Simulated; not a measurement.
# AgY, r2SCAN0: a self-consistent calculation at fixed positions

Program: an electronic-structure code (development build), plane waves with its own PAW datasets. The cell is a crystal's, with a point defect. It was generated, and needn't be a real material.

## Input

Lengths are in Å, energies in eV and positions fractional. Keys for the starting density, mixing and convergence are left out.

```yaml
crystal:
  lattice:
    - [-0.049308, 3.690326, -0.058551]
    - [3.893778, -0.049308, 0.160421]
    - [1.721826, 1.893655, -4.748608]
  atoms:
    - { symbol: Ag, position: [0.632151, 0.667216, 0.702972] }
    - { symbol: "Y", position: [0.969706, 0.973234, 0.963545] }
kpoints:
  mp_grid: { grid: [3, 3, 2], shift: [0, 0, 0] }
magnetization:
  spin_polarized: false
scf:
  occupations: { method: fermi_dirac }
hamiltonian:
  pseudopotentials: { kind: paw }
  xc: r2scan0
basis:
  ecutwfc: 500
```

## Result

The hybrid ran on the mesh above. Its free energy and density were then corrected to a 5×5×4 mesh, by adding the change that an r2SCAN run showed between the two meshes.

- Free energy: -11461.6702 eV per cell, -5730.8351 eV per atom (its zero depends on the PAW datasets)
- Valence electrons: 30
- k-points at the start of the run: 10
- Spin: not polarised

Electrons near each atom are the smooth valence density's integral over a sphere (radii in Å: Ag 1.40, Y 1.40). The spheres may overlap, only waves up to 11 Å⁻¹ are summed, and the values aren't ionic charges.

| Atom | Electrons |
|---|---|
| Ag 1 | 18.15 |
| Y 2 | 8.71 |

Long-wave Fourier components of the smooth valence density, as the integral over the cell of the density times exp(-iG·r), in electrons:

| h k l | d, Å | Re | Im |
|---|---|---|---|
| 0 0 1 | 4.786 | 2.78 | 17.1 |
| 0 1 0 | 3.706 | -0.95 | 13.5 |
| 0 1 1 | 3.499 | -4.18 | -7.73 |
| 1 0 1 | 3.476 | -1.78 | -9.52 |
| 1 0 0 | 3.408 | -3.63 | 11.2 |
| 1 -1 0 | 2.707 | 15.9 | 2.69 |
| 1 1 1 | 2.643 | 15.1 | 2.27 |
| 0 1 -1 | 2.571 | 15.1 | 2.25 |
| 1 0 2 | 2.449 | 13.5 | -0.14 |
| 1 -1 1 | 2.440 | -1.20 | 10.1 |
| 0 0 2 | 2.393 | -5.04 | -3.74 |
| 1 0 -1 | 2.378 | 13.1 | 4.34 |
| 0 1 2 | 2.371 | 12.3 | -2.37 |
| 1 1 0 | 2.348 | 0.53 | -8.21 |

This state isn't known to be the ground state.
